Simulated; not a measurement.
# Cs2Y2K2Se6, a composed functional: a self-consistent calculation at fixed positions

Program: an electronic-structure code (development build), plane waves with its own PAW datasets. The cell is a known structure type with other elements put in, at an estimated volume. It was generated, and needn't be a real material.

## Input

Lengths are in Å, energies in eV and positions fractional. Keys for the starting density, mixing and convergence are left out.

```yaml
crystal:
  lattice:
    - [4.365673, 0.0, 0.0]
    - [2.182836, -8.314614, 0.0]
    - [0.0, 0.0, -11.291358]
  atoms:
    - { symbol: Cs, position: [0.74208, 0.51584, 0.75] }
    - { symbol: Cs, position: [0.25792, 0.48416, 0.25] }
    - { symbol: "Y", position: [0.0, 0.0, 0.0] }
    - { symbol: "Y", position: [0.0, 0.0, 0.5] }
    - { symbol: K, position: [0.46548, 0.06904, 0.75] }
    - { symbol: K, position: [0.53452, 0.93096, 0.25] }
    - { symbol: Se, position: [0.38121, 0.23758, 0.94283] }
    - { symbol: Se, position: [0.61879, 0.76242, 0.44283] }
    - { symbol: Se, position: [0.61879, 0.76242, 0.05717] }
    - { symbol: Se, position: [0.38121, 0.23758, 0.55717] }
    - { symbol: Se, position: [0.05695, 0.8861, 0.75] }
    - { symbol: Se, position: [0.94305, 0.1139, 0.25] }
kpoints:
  mp_grid: { grid: [4, 2, 2], shift: [0.0, 0.0, 0.5] }
magnetization:
  spin_polarized: false
scf:
  occupations: { method: fermi_dirac }
  lower_state_search: "off"
hamiltonian:
  pseudopotentials: { kind: paw }
  xc:
    exchange: { pbe: { weight: 1.0, kappa: 1.006, mu: 0.1629 } }
    correlation: { pbe: { weight: 1.0, beta: 0.0494 } }
basis:
  ecutwfc: 420
```

## Result

- Free energy: -54634.3323 eV per cell, -4552.8610 eV per atom (its zero depends on the PAW datasets)
- Energy extrapolated to zero smearing: -54634.1268 eV per cell
- Valence electrons: 154
- k-points at the start of the run: 6
- Spin: not polarised

Electrons near each atom are the smooth valence density's integral over a sphere (radii in Å: Cs 1.40, Y 1.40, K 1.40, Se 1.40). The spheres may overlap, only waves up to 11 Å⁻¹ are summed, and the values aren't ionic charges.

| Atom | Electrons |
|---|---|
| Cs 1 | 6.68 |
| Cs 2 | 6.68 |
| Y 3 | 8.68 |
| Y 4 | 8.68 |
| K 5 | 8.26 |
| K 6 | 8.26 |
| Se 7 | 14.98 |
| Se 8 | 14.98 |
| Se 9 | 14.98 |
| Se 10 | 14.98 |
| Se 11 | 15.08 |
| Se 12 | 15.08 |

Long-wave Fourier components of the smooth valence density, as its integral over the cell times exp(-iG·r), in electrons:

| h k l | d, Å | Re | Im |
|---|---|---|---|
| 0 1 0 | 8.315 | 46.7 | 0.00 |
| 0 1 1 | 6.695 | 6.43 | 0.00 |
| 0 1 -1 | 6.695 | -6.43 | 0.00 |
| 0 0 2 | 5.646 | 3.98 | 0.00 |
| 0 1 2 | 4.671 | -3.71 | 0.00 |
| 0 1 -2 | 4.671 | -3.71 | 0.00 |
| 1 0 0 | 4.223 | -12.9 | 0.00 |
| 1 1 0 | 4.223 | -12.9 | 0.00 |
| 0 2 0 | 4.157 | -15.9 | 0.00 |
| 1 0 1 | 3.955 | 14.5 | 0.00 |
| 1 0 -1 | 3.955 | -14.5 | 0.00 |
| 1 1 1 | 3.955 | -14.5 | 0.00 |
| 1 1 -1 | 3.955 | 14.5 | 0.00 |
| 0 2 1 | 3.901 | -11.0 | 0.00 |

This state isn't known to be the ground state.
